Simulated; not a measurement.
# Ga6Nb10, PBE: a self-consistent calculation at fixed positions

Program: an electronic-structure code (development build), plane waves with its own PAW datasets. The cell matches entry 1522304 of the Crystallography Open Database, at 0.975 times its volume per atom.

## Input

Lengths are in Å, energies in eV and positions fractional. Keys for the starting density, mixing and convergence are left out.

```yaml
crystal:
  lattice:
    - [-5.10761195, 5.10761195, 2.50893277]
    - [5.10761195, -5.10761195, 2.50893277]
    - [5.10761195, 5.10761195, -2.50893277]
  atoms:
    - { symbol: Ga, position: [0.6654, 0.1654, 0.8308] }
    - { symbol: Ga, position: [0.1654, 0.3346, 0.5] }
    - { symbol: Ga, position: [0.3346, 0.8346, 0.1692] }
    - { symbol: Ga, position: [0.8346, 0.6654, 0.5] }
    - { symbol: Nb, position: [0.2215, 0.0761, 0.2976] }
    - { symbol: Nb, position: [0.0761, 0.7785, 0.8546] }
    - { symbol: Nb, position: [0.7785, 0.9239, 0.7024] }
    - { symbol: Nb, position: [0.9239, 0.2215, 0.1454] }
    - { symbol: Nb, position: [0.2785, 0.5761, 0.8546] }
    - { symbol: Nb, position: [0.4239, 0.2785, 0.7024] }
    - { symbol: Nb, position: [0.7215, 0.4239, 0.1454] }
    - { symbol: Nb, position: [0.5761, 0.7215, 0.2976] }
    - { symbol: Ga, position: [0.0, 0.0, 0.0] }
    - { symbol: Ga, position: [0.5, 0.5, 0.0] }
    - { symbol: Nb, position: [0.75, 0.25, 0.5] }
    - { symbol: Nb, position: [0.25, 0.75, 0.5] }
kpoints:
  mp_grid: { grid: [4, 4, 3], shift: [0.5, 0.5, 0.5] }
magnetization:
  spin_polarized: true
scf:
  occupations: { method: gaussian, width: 0.0243 }
hamiltonian:
  pseudopotentials: { kind: paw }
  xc: pbe
basis:
  ecutwfc: 420
```

## Result

- Free energy: -68220.6660 eV per cell, -4263.7916 eV per atom (its zero depends on the PAW datasets)
- Energy extrapolated to zero smearing: -68220.6642 eV per cell
- Valence electrons: 208
- k-points at the start of the run: 16
- Spin: collinear, with every site's spin moment under 0.01 μB

Electrons near each atom are the smooth valence density's integral over a sphere (radii in Å: Ga 1.40, Nb 1.40). The spheres may overlap, only waves up to 11 Å⁻¹ are summed, and the values aren't ionic charges.

| Atom | Electrons |
|---|---|
| Ga 1 | 12.51 |
| Ga 2 | 12.51 |
| Ga 3 | 12.51 |
| Ga 4 | 12.51 |
| Nb 5 | 11.42 |
| Nb 6 | 11.42 |
| Nb 7 | 11.42 |
| Nb 8 | 11.42 |
| Nb 9 | 11.42 |
| Nb 10 | 11.42 |
| Nb 11 | 11.42 |
| Nb 12 | 11.42 |
| Ga 13 | 12.95 |
| Ga 14 | 12.95 |
| Nb 15 | 11.64 |
| Nb 16 | 11.64 |

Long-wave Fourier components of the smooth valence density, as its integral over the cell times exp(-iG·r), in electrons:

| h k l | d, Å | Re | Im |
|---|---|---|---|
| 0 0 1 | 7.223 | 3.31 | 0.00 |
| 1 -1 0 | 7.223 | 3.31 | 0.00 |
| 1 -1 1 | 5.108 | 6.39 | 0.00 |
| 1 -1 -1 | 5.108 | 6.39 | 0.00 |
| 0 0 2 | 3.612 | 10.4 | 0.00 |
| 2 -2 0 | 3.612 | 10.3 | 0.00 |
| 0 1 1 | 3.378 | 9.53 | 0.00 |
| 0 1 -2 | 3.378 | -9.53 | 0.00 |
| 1 0 1 | 3.378 | -9.53 | 0.00 |
| 1 0 -2 | 3.378 | 9.53 | 0.00 |
| 1 -2 0 | 3.378 | -9.53 | 0.00 |
| 1 -2 1 | 3.378 | 9.53 | 0.00 |
| 2 -1 0 | 3.378 | 9.53 | 0.00 |
| 2 -1 -1 | 3.378 | -9.53 | 0.00 |

This state isn't known to be the ground state.
